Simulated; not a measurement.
# Nd2Al2Si4, PBE: a self-consistent calculation at fixed positions

Program: an electronic-structure code (development build), plane waves with its own PAW datasets. The cell is a known structure type with other elements put in, then strained and with its atoms displaced. It was generated, and needn't be a real material.

## Input

Lengths are in Å, energies in eV and positions fractional. Keys for the starting density, mixing and convergence are left out.

```yaml
crystal:
  lattice:
    - [4.202137, 0.082373, 0.017304]
    - [1.929745, -8.563453, 0.069397]
    - [-0.016974, 0.028648, -4.024424]
  atoms:
    - { symbol: Nd, position: [0.123045, 0.761555, 0.713814] }
    - { symbol: Nd, position: [0.888797, 0.201746, 0.240745] }
    - { symbol: Al, position: [0.680271, 0.516482, 0.698334] }
    - { symbol: Al, position: [0.215979, 0.516419, 0.298216] }
    - { symbol: Si, position: [0.441268, 0.092892, 0.693497] }
    - { symbol: Si, position: [0.515534, 0.96197, 0.209105] }
    - { symbol: Si, position: [0.289543, 0.328004, 0.681853] }
    - { symbol: Si, position: [0.676302, 0.653316, 0.227296] }
kpoints:
  mp_grid: { grid: [5, 2, 5], shift: [0.5, 0.5, 0.0] }
magnetization:
  spin_polarized: false
scf:
  occupations: { method: fermi_dirac }
  lower_state_search: "off"
hamiltonian:
  pseudopotentials: { kind: paw }
  xc: pbe
basis:
  ecutwfc: 420
```

## Result

- Free energy: -18278.3438 eV per cell, -2284.7930 eV per atom (its zero depends on the PAW datasets)
- Energy extrapolated to zero smearing: -18277.8305 eV per cell
- Valence electrons: 50
- k-points at the start of the run: 25
- Spin: not polarised

Electrons near each atom are the smooth valence density's integral over a sphere (radii in Å: Nd 1.40, Al 1.40, Si 1.40). The spheres may overlap, only waves up to 11 Å⁻¹ are summed, and the values aren't ionic charges.

| Atom | Electrons |
|---|---|
| Nd 1 | 11.69 |
| Nd 2 | 11.68 |
| Al 3 | 2.58 |
| Al 4 | 2.66 |
| Si 5 | 3.91 |
| Si 6 | 3.52 |
| Si 7 | 3.88 |
| Si 8 | 3.76 |

Long-wave Fourier components of the smooth valence density, as its integral over the cell times exp(-iG·r), in electrons:

| h k l | d, Å | Re | Im |
|---|---|---|---|
| 0 1 0 | 8.599 | 2.35 | -0.25 |
| 0 2 0 | 4.300 | -13.4 | -5.96 |
| 1 0 0 | 4.117 | 7.70 | -1.34 |
| 1 1 0 | 4.043 | 8.03 | 0.93 |
| 0 0 1 | 4.024 | -3.17 | -0.48 |
| 0 1 -1 | 3.665 | 12.5 | 0.87 |
| 0 1 1 | 3.625 | -10.7 | -2.95 |
| 1 -1 0 | 3.454 | -7.05 | 0.72 |
| 1 2 0 | 3.326 | -6.13 | -0.08 |
| 0 2 -1 | 2.959 | 5.99 | 1.37 |
| 0 2 1 | 2.917 | -3.70 | -1.98 |
| 1 0 -1 | 2.885 | -10.2 | 2.41 |
| 1 0 1 | 2.870 | 8.95 | 1.46 |
| 1 1 -1 | 2.869 | 7.80 | -0.98 |

This state isn't known to be the ground state.
